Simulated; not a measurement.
# K2NaAlF6, r2SCAN: a self-consistent calculation at fixed positions

Program: an electronic-structure code (development build), plane waves with its own PAW datasets. The cell matches entry 9009341 of the Crystallography Open Database, at 0.966 times its volume per atom.

## Input

Lengths are in Å, energies in eV and positions fractional. Keys for the starting density, mixing and convergence are left out.

```yaml
crystal:
  lattice:
    - [0.0, 4.01104623, 4.01104623]
    - [4.01104623, 0.0, 4.01104623]
    - [4.01104623, 4.01104623, 0.0]
  atoms:
    - { symbol: K, position: [0.25, 0.25, 0.25] }
    - { symbol: K, position: [0.75, 0.75, 0.75] }
    - { symbol: Na, position: [0.5, 0.5, 0.5] }
    - { symbol: Al, position: [0.0, 0.0, 0.0] }
    - { symbol: F, position: [0.7775, 0.2225, 0.2225] }
    - { symbol: F, position: [0.2225, 0.7775, 0.2225] }
    - { symbol: F, position: [0.2225, 0.7775, 0.7775] }
    - { symbol: F, position: [0.7775, 0.2225, 0.7775] }
    - { symbol: F, position: [0.2225, 0.2225, 0.7775] }
    - { symbol: F, position: [0.7775, 0.7775, 0.2225] }
kpoints:
  mp_grid: { grid: [4, 4, 4], shift: [0.0, 0.0, 0.0] }
magnetization:
  spin_polarized: false
scf:
  occupations: { method: fermi_dirac }
  lower_state_search: "off"
hamiltonian:
  pseudopotentials: { kind: paw }
  xc: r2scan
basis:
  ecutwfc: 500
```

## Result

- Free energy: -9989.8051 eV per cell, -998.9805 eV per atom (its zero depends on the PAW datasets)
- Energy extrapolated to zero smearing: -9989.8051 eV per cell
- Valence electrons: 72
- k-points at the start of the run: 8
- Spin: not polarised

Electrons near each atom are the smooth valence density's integral over a sphere (radii in Å: K 1.40, Na 1.40, Al 1.40, F 0.96). The spheres may overlap, only waves up to 11 Å⁻¹ are summed, and the values aren't ionic charges.

| Atom | Electrons |
|---|---|
| K 1 | 7.84 |
| K 2 | 7.84 |
| Na 3 | 8.55 |
| Al 4 | 5.16 |
| F 5 | 6.81 |
| F 6 | 6.81 |
| F 7 | 6.81 |
| F 8 | 6.81 |
| F 9 | 6.81 |
| F 10 | 6.81 |

Long-wave Fourier components of the smooth valence density, as its integral over the cell times exp(-iG·r), in electrons:

| h k l | d, Å | Re | Im |
|---|---|---|---|
| 0 0 1 | 4.632 | 0.26 | 0.00 |
| 0 1 0 | 4.632 | 0.26 | 0.00 |
| 1 0 0 | 4.632 | 0.26 | 0.00 |
| 1 1 1 | 4.632 | 0.26 | 0.00 |
| 0 1 1 | 4.011 | 9.03 | 0.00 |
| 1 0 1 | 4.011 | 9.03 | 0.00 |
| 1 1 0 | 4.011 | 9.03 | 0.00 |
| 0 1 -1 | 2.836 | 6.90 | 0.00 |
| 1 0 -1 | 2.836 | 6.90 | 0.00 |
| 1 1 2 | 2.836 | 6.90 | 0.00 |
| 1 2 1 | 2.836 | 6.90 | 0.00 |
| 1 -1 0 | 2.836 | 6.90 | 0.00 |
| 2 1 1 | 2.836 | 6.90 | 0.00 |
| 0 1 2 | 2.419 | -7.42 | 0.00 |

This state isn't known to be the ground state.
